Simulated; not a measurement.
# Ba2Cl6Co2, r2SCAN: a self-consistent calculation at fixed positions

Program: an electronic-structure code (development build), plane waves with its own PAW datasets. The cell is a slab in vacuum. It was generated, and needn't be a real material.

## Input

Lengths are in Å, energies in eV and positions fractional. Keys for the starting density, mixing and convergence are left out.

```yaml
crystal:
  lattice:
    - [6.9537, 0.0, 0.0]
    - [-3.459608, 5.983167, 0.0]
    - [0.0, 0.0, 21.41274719]
  atoms:
    - { symbol: Ba, position: [0.311141, 0.641363, 0.54568088] }
    - { symbol: Ba, position: [0.675016, 0.3392, 0.40499385] }
    - { symbol: Cl, position: [0.16296, 0.823787, 0.39728317] }
    - { symbol: Cl, position: [0.350208, 0.188457, 0.53284489] }
    - { symbol: Cl, position: [0.176777, 0.333061, 0.39695981] }
    - { symbol: Cl, position: [0.810579, 0.139506, 0.52830009] }
    - { symbol: Cl, position: [0.662015, 0.824987, 0.41074126] }
    - { symbol: Cl, position: [0.823229, 0.648092, 0.53268167] }
    - { symbol: Co, position: [0.954594, 0.98018, 0.60304019] }
    - { symbol: Co, position: [0.035971, 0.037243, 0.4545755] }
kpoints:
  mp_grid: { grid: [3, 3, 1], shift: [0.0, 0.0, 0.0] }
magnetization:
  spin_polarized: false
scf:
  occupations: { method: fermi_dirac, width: 0.0312 }
  lower_state_search: "off"
hamiltonian:
  pseudopotentials: { kind: paw }
  xc: r2scan
efield:
  axis: 3
  dipole_correction: true
  amplitude: -0.296
basis:
  ecutwfc: 500
```

## Result

- Free energy: -28704.1498 eV per cell, -2870.4150 eV per atom (its zero depends on the PAW datasets)
- Energy extrapolated to zero smearing: -28704.1165 eV per cell
- Valence electrons: 96
- k-points at the start of the run: 5
- Spin: not polarised

Electrons near each atom are the smooth valence density's integral over a sphere (radii in Å: Ba 1.40, Cl 1.28, Co 1.39). The spheres may overlap, only waves up to 11 Å⁻¹ are summed, and the values aren't ionic charges.

| Atom | Electrons |
|---|---|
| Ba 1 | 7.23 |
| Ba 2 | 7.23 |
| Cl 3 | 6.21 |
| Cl 4 | 6.21 |
| Cl 5 | 6.29 |
| Cl 6 | 6.24 |
| Cl 7 | 6.22 |
| Cl 8 | 6.22 |
| Co 9 | 16.04 |
| Co 10 | 16.41 |

Long-wave Fourier components of the smooth valence density, as its integral over the cell times exp(-iG·r), in electrons:

| h k l | d, Å | Re | Im |
|---|---|---|---|
| 0 0 1 | 21.413 | -84.3 | -5.16 |
| 0 0 2 | 10.706 | 54.2 | 7.66 |
| 0 0 3 | 7.138 | -18.4 | -6.46 |
| 1 0 0 | 6.020 | 28.2 | 1.42 |
| 1 -1 0 | 6.005 | 30.3 | 2.71 |
| 0 1 0 | 5.983 | 27.4 | -1.87 |
| 1 0 1 | 5.795 | -27.7 | 2.96 |
| 1 0 -1 | 5.795 | -21.1 | -5.14 |
| 1 -1 1 | 5.782 | -29.1 | 2.61 |
| 1 -1 -1 | 5.782 | -24.0 | -7.09 |
| 0 1 1 | 5.762 | -26.8 | 7.12 |
| 0 1 -1 | 5.762 | -21.0 | -2.86 |
| 0 0 4 | 5.353 | -10.0 | 2.79 |
| 1 0 2 | 5.247 | 19.5 | -4.99 |

This state isn't known to be the ground state.
